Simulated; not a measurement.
# Ca2Al2Pb10, r2SCAN: a self-consistent calculation at fixed positions

Program: an electronic-structure code (development build), plane waves with its own PAW datasets. The cell is a known structure type with other elements put in, at an estimated volume. It was generated, and needn't be a real material.

## Input

Lengths are in Å, energies in eV and positions fractional. Keys for the starting density, mixing and convergence are left out.

```yaml
crystal:
  lattice:
    - [5.552613, 4.026154, 0.0]
    - [5.552613, -4.026154, 0.0]
    - [3.96493, 0.0, -8.487352]
  atoms:
    - { symbol: Ca, position: [0.5424, 0.4576, 0.75] }
    - { symbol: Ca, position: [0.4576, 0.5424, 0.25] }
    - { symbol: Al, position: [0.0, 0.0, 0.0] }
    - { symbol: Al, position: [0.0, 0.0, 0.5] }
    - { symbol: Pb, position: [0.9422, 0.0578, 0.75] }
    - { symbol: Pb, position: [0.0578, 0.9422, 0.25] }
    - { symbol: Pb, position: [0.7283, 0.2945, 0.0263] }
    - { symbol: Pb, position: [0.7055, 0.2717, 0.4737] }
    - { symbol: Pb, position: [0.2717, 0.7055, 0.9737] }
    - { symbol: Pb, position: [0.2945, 0.7283, 0.5263] }
    - { symbol: Pb, position: [0.7611, 0.7967, 0.113] }
    - { symbol: Pb, position: [0.2033, 0.2389, 0.387] }
    - { symbol: Pb, position: [0.2389, 0.2033, 0.887] }
    - { symbol: Pb, position: [0.7967, 0.7611, 0.613] }
kpoints:
  mp_grid: { grid: [3, 3, 2], shift: [0.0, 0.0, 0.0] }
magnetization:
  spin_polarized: false
scf:
  occupations: { method: fermi_dirac, width: 0.0226 }
  lower_state_search: "off"
hamiltonian:
  pseudopotentials: { kind: paw }
  xc: r2scan
basis:
  ecutwfc: 500
```

## Result

- Free energy: -123915.4208 eV per cell, -8851.1015 eV per atom (its zero depends on the PAW datasets)
- Energy extrapolated to zero smearing: -123915.4155 eV per cell
- Valence electrons: 166
- k-points at the start of the run: 8
- Spin: not polarised

Electrons near each atom are the smooth valence density's integral over a sphere (radii in Å: Ca 1.40, Al 1.40, Pb 1.40). The spheres may overlap, only waves up to 11 Å⁻¹ are summed, and the values aren't ionic charges.

| Atom | Electrons |
|---|---|
| Ca 1 | 8.74 |
| Ca 2 | 8.74 |
| Al 3 | 3.96 |
| Al 4 | 3.96 |
| Pb 5 | 12.38 |
| Pb 6 | 12.38 |
| Pb 7 | 12.32 |
| Pb 8 | 12.32 |
| Pb 9 | 12.32 |
| Pb 10 | 12.32 |
| Pb 11 | 12.30 |
| Pb 12 | 12.30 |
| Pb 13 | 12.30 |
| Pb 14 | 12.30 |

Long-wave Fourier components of the smooth valence density, as its integral over the cell times exp(-iG·r), in electrons:

| h k l | d, Å | Re | Im |
|---|---|---|---|
| 0 1 0 | 6.287 | 8.81 | 0.00 |
| 1 0 0 | 6.287 | 8.81 | 0.00 |
| 0 1 1 | 5.845 | 5.07 | 0.00 |
| 1 0 1 | 5.845 | -5.07 | 0.00 |
| 1 1 0 | 5.031 | 43.4 | 0.00 |
| 0 1 -1 | 4.513 | -3.40 | 0.00 |
| 1 0 -1 | 4.513 | 3.40 | 0.00 |
| 1 1 2 | 4.249 | 12.5 | 0.00 |
| 0 0 2 | 4.244 | 12.3 | 0.00 |
| 0 1 2 | 4.049 | 29.0 | 0.00 |
| 1 0 2 | 4.049 | 29.0 | 0.00 |
| 1 -1 0 | 4.026 | 31.3 | 0.00 |
| 1 -1 1 | 3.638 | -2.44 | 0.00 |
| 1 -1 -1 | 3.638 | 2.44 | 0.00 |

This state isn't known to be the ground state.
